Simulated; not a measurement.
# WCo, PBE with spin-orbit coupling: a self-consistent calculation at fixed positions

Program: an electronic-structure code (development build), plane waves with its own PAW datasets. The cell is a known structure type with other elements put in, at an estimated volume. It was generated, and needn't be a real material.

## Input

Lengths are in Å, energies in eV and positions fractional. Keys for the starting density, mixing and convergence are left out.

```yaml
crystal:
  lattice:
    - [1.51595323, 2.62570267, 0.0]
    - [-1.51595323, 2.62570267, 0.0]
    - [0.0, 0.0, 2.96202484]
  atoms:
    - { symbol: W, position: [0.0, 0.0, 0.0], spin: 1, spin_axis: [0.0, 0.0, 1.0] }
    - { symbol: Co, position: [0.66667, 0.66666, 0.5], spin: 3, spin_axis: [0.0, 0.0, 1.0] }
kpoints:
  mp_grid: { grid: [7, 7, 6], shift: [0.0, 0.0, 0.0] }
magnetization:
  noncollinear: true
  spin_orbit: true
scf:
  occupations: { method: fermi_dirac }
hamiltonian:
  pseudopotentials: { kind: paw_fr }
  xc: pbe
basis:
  ecutwfc: 420
```

## Result

- Free energy: -15533.4072 eV per cell, -7766.7036 eV per atom (its zero depends on the PAW datasets)
- Energy extrapolated to zero smearing: -15533.3838 eV per cell
- Valence electrons: 31
- k-points at the start of the run: 48
- Spin: spinor wavefunctions, with every site's spin moment under 0.01 μB

Electrons near each atom are the smooth valence density's integral over a sphere (radii in Å: W 1.40, Co 1.39). The spheres may overlap, only waves up to 11 Å⁻¹ are summed, and the values aren't ionic charges.

| Atom | Electrons |
|---|---|
| W 1 | 13.28 |
| Co 2 | 18.28 |

Long-wave Fourier components of the smooth valence density, as its integral over the cell times exp(-iG·r), in electrons:

| h k l | d, Å | Re | Im |
|---|---|---|---|
| 0 0 1 | 2.962 | -5.32 | 0.00 |
| 0 1 0 | 2.626 | 0.35 | 10.2 |
| 1 1 0 | 2.626 | 0.35 | -10.2 |
| 1 0 0 | 2.626 | 0.35 | 10.2 |
| 0 1 1 | 1.965 | 8.46 | -8.12 |
| 0 1 -1 | 1.965 | 8.46 | -8.12 |
| 1 1 1 | 1.965 | 8.46 | 8.12 |
| 1 1 -1 | 1.965 | 8.46 | 8.12 |
| 1 0 1 | 1.965 | 8.46 | -8.12 |
| 1 0 -1 | 1.965 | 8.46 | -8.12 |
| 1 2 0 | 1.516 | 9.03 | 0.00 |
| 1 -1 0 | 1.516 | 9.03 | 0.00 |
| 2 1 0 | 1.516 | 9.03 | 0.00 |
| 0 0 2 | 1.481 | 8.63 | 0.00 |

This state isn't known to be the ground state.
